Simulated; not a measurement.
# B2Os3Lu, PBE0: a self-consistent calculation at fixed positions

Program: an electronic-structure code (development build), plane waves with its own PAW datasets. The cell is strained, with displaced atoms. It was generated, and needn't be a real material.

## Input

Lengths are in Å, energies in eV and positions fractional. Keys for the starting density, mixing and convergence are left out.

```yaml
crystal:
  lattice:
    - [5.452579, -0.142354, -0.055558]
    - [-2.849572, 4.707146, 0.037677]
    - [-0.031206, 0.00642, 3.097566]
  atoms:
    - { symbol: B, position: [0.35494, 0.675701, 0.027642] }
    - { symbol: B, position: [0.674639, 0.347673, 0.044154] }
    - { symbol: Os, position: [0.520189, 0.018993, 0.499951] }
    - { symbol: Os, position: [0.519176, 0.496647, 0.478905] }
    - { symbol: Os, position: [0.015102, 0.496372, 0.506861] }
    - { symbol: Lu, position: [0.006455, 0.003017, 0.004986] }
kpoints:
  mp_grid: { grid: [2, 2, 4], shift: [0, 0, 0] }
magnetization:
  spin_polarized: false
scf:
  occupations: { method: cold, width: 0.0214 }
hamiltonian:
  pseudopotentials: { kind: paw }
  xc: pbe0
basis:
  ecutwfc: 420
```

## Result

The hybrid ran on the mesh above. Its free energy and density were then corrected to a 4×4×6 mesh, by adding the change that a PBE run showed between the two meshes.

- Free energy: -49193.4124 eV per cell, -8198.9021 eV per atom (its zero depends on the PAW datasets)
- Valence electrons: 79
- k-points at the start of the run: 12
- Spin: not polarised

Electrons near each atom are the smooth valence density's integral over a sphere (radii in Å: B 1.15, Os 1.40, Lu 1.40). The spheres may overlap, only waves up to 11 Å⁻¹ are summed, and the values aren't ionic charges.

| Atom | Electrons |
|---|---|
| B 1 | 3.25 |
| B 2 | 3.54 |
| Os 3 | 15.34 |
| Os 4 | 15.35 |
| Os 5 | 15.33 |
| Lu 6 | 22.93 |

Long-wave Fourier components of the smooth valence density, as its integral over the cell times exp(-iG·r), in electrons:

| h k l | d, Å | Re | Im |
|---|---|---|---|
| 1 -1 0 | 4.806 | 6.41 | -0.64 |
| 0 1 0 | 4.631 | 6.12 | -2.27 |
| 1 0 0 | 4.590 | 6.25 | 1.27 |
| 0 0 1 | 3.097 | -7.70 | -2.13 |
| 1 -2 0 | 2.749 | 10.2 | -0.62 |
| 2 -1 0 | 2.723 | 10.5 | 1.54 |
| 1 1 0 | 2.627 | 10.1 | 0.47 |
| 1 -1 -1 | 2.627 | 23.0 | 1.44 |
| 1 0 -1 | 2.586 | 21.6 | -2.87 |
| 1 -1 1 | 2.581 | 22.0 | -1.76 |
| 0 1 1 | 2.579 | 21.9 | 1.54 |
| 0 1 -1 | 2.570 | 22.1 | 0.54 |
| 1 0 1 | 2.549 | 22.0 | -0.54 |
| 2 -2 0 | 2.403 | 33.9 | -4.25 |

This state isn't known to be the ground state.
